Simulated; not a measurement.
# FeMg7F16, PBE +U: a self-consistent calculation at fixed positions

Program: an electronic-structure code (development build), plane waves with its own PAW datasets. The cell is a crystal's, with a point defect. It was generated, and needn't be a real material.

## Input

Lengths are in Å, energies in eV and positions fractional. Keys for the starting density, mixing and convergence are left out.

```yaml
crystal:
  lattice:
    - [4.68354751, 4.68354751, 0.0]
    - [-4.68354751, 4.68354751, 0.0]
    - [0.0, 0.0, 6.18228271]
  atoms:
    - { symbol: Fe, position: [0.0, 0.0, 0.0], spin: -4.52 }
    - { symbol: Mg, position: [0.0, 0.0, 0.5], spin: 0.6 }
    - { symbol: Mg, position: [0.5, 0.5, 0.0], spin: 0.6 }
    - { symbol: Mg, position: [0.5, 0.5, 0.5], spin: 0.6 }
    - { symbol: Mg, position: [0.5, 0.0, 0.25], spin: 0.6 }
    - { symbol: Mg, position: [0.5, 0.0, 0.75], spin: 0.6 }
    - { symbol: Mg, position: [0.0, 0.5, 0.25], spin: 0.6 }
    - { symbol: Mg, position: [0.0, 0.5, 0.75], spin: 0.6 }
    - { symbol: F, position: [0.304, 0.0, 0.0], spin: 0.6 }
    - { symbol: F, position: [0.304, 0.0, 0.5], spin: 0.6 }
    - { symbol: F, position: [0.804, 0.5, 0.0], spin: 0.6 }
    - { symbol: F, position: [0.804, 0.5, 0.5], spin: 0.6 }
    - { symbol: F, position: [0.696, 0.0, 0.0], spin: 0.6 }
    - { symbol: F, position: [0.696, 0.0, 0.5], spin: 0.6 }
    - { symbol: F, position: [0.196, 0.5, 0.0], spin: 0.6 }
    - { symbol: F, position: [0.196, 0.5, 0.5], spin: 0.6 }
    - { symbol: F, position: [0.5, 0.696, 0.25], spin: 0.6 }
    - { symbol: F, position: [0.5, 0.696, 0.75], spin: 0.6 }
    - { symbol: F, position: [0.0, 0.196, 0.25], spin: 0.6 }
    - { symbol: F, position: [0.0, 0.196, 0.75], spin: 0.6 }
    - { symbol: F, position: [0.5, 0.304, 0.25], spin: 0.6 }
    - { symbol: F, position: [0.5, 0.304, 0.75], spin: 0.6 }
    - { symbol: F, position: [0.0, 0.804, 0.25], spin: 0.6 }
    - { symbol: F, position: [0.0, 0.804, 0.75], spin: 0.6 }
kpoints:
  mp_grid: { grid: [3, 3, 3], shift: [0.0, 0.0, 0.5] }
magnetization:
  spin_polarized: true
scf:
  occupations: { method: fermi_dirac, width: 0.0253 }
  lower_state_search: "off"
hamiltonian:
  pseudopotentials: { kind: paw }
  xc: pbe
  hubbard:
    projectors: all-electron-ortho-atomic
    sites: [{ species: Fe, l: d, u_eff: 5.72 }]
basis:
  ecutwfc: 420
total_charge: 2
```

## Result

- Free energy: -30922.3588 eV per cell, -1288.4316 eV per atom (its zero depends on the PAW datasets)
- Valence electrons: 196
- Spin: collinear
- Total spin moment of the cell: about -4.0 μB

Electrons near each atom are the smooth valence density's integral over a sphere (radii in Å: Fe 1.40, Mg 1.40, F 0.96). The spheres may overlap, only waves up to 11 Å⁻¹ are summed, and the values aren't ionic charges. The spin moments are the program's own, from other spheres that don't overlap.

| Atom | Electrons | Spin moment, μB |
|---|---|---|
| Fe 1 | 15.22 | -4.17 |
| Mg 2 | 9.66 | 0.00 |
| Mg 3 | 9.66 | 0.00 |
| Mg 4 | 9.65 | 0.00 |
| Mg 5 | 9.65 | 0.00 |
| Mg 6 | 9.65 | 0.00 |
| Mg 7 | 9.65 | 0.00 |
| Mg 8 | 9.65 | 0.00 |
| F 9 | 6.74 | -0.06 |
| F 10 | 6.72 | 0.07 |
| F 11 | 6.72 | 0.07 |
| F 12 | 6.72 | 0.08 |
| F 13 | 6.74 | -0.06 |
| F 14 | 6.72 | 0.07 |
| F 15 | 6.72 | 0.07 |
| F 16 | 6.72 | 0.08 |
| F 17 | 6.71 | 0.10 |
| F 18 | 6.71 | 0.10 |
| F 19 | 6.74 | -0.06 |
| F 20 | 6.74 | -0.06 |
| F 21 | 6.71 | 0.10 |
| F 22 | 6.71 | 0.10 |
| F 23 | 6.74 | -0.06 |
| F 24 | 6.74 | -0.06 |

Eigenvalues of the Hubbard occupation matrices (spin up; spin down):

- Fe 1 3d: 0.04 0.06 0.06 0.19 0.20; 0.99 0.99 0.99 1.00 1.00

Long-wave Fourier components of the smooth valence density, as its integral over the cell times exp(-iG·r), in electrons:

| h k l | d, Å | Re | Im |
|---|---|---|---|
| 0 1 0 | 6.623 | 5.29 | 0.00 |
| 1 0 0 | 6.623 | 5.30 | 0.00 |
| 0 0 1 | 6.182 | 5.25 | 0.00 |
| 1 1 0 | 4.684 | 4.89 | 0.00 |
| 1 -1 0 | 4.684 | 4.89 | 0.00 |
| 0 1 1 | 4.519 | 4.78 | 0.00 |
| 0 1 -1 | 4.519 | 4.78 | 0.00 |
| 1 0 1 | 4.519 | 4.89 | 0.00 |
| 1 0 -1 | 4.519 | 4.89 | 0.00 |
| 1 1 1 | 3.733 | 4.48 | 0.00 |
| 1 1 -1 | 3.733 | 4.48 | 0.00 |
| 1 -1 1 | 3.733 | 4.48 | 0.00 |
| 1 -1 -1 | 3.733 | 4.48 | 0.00 |
| 0 2 0 | 3.312 | 73.2 | 0.00 |

This state isn't known to be the ground state.
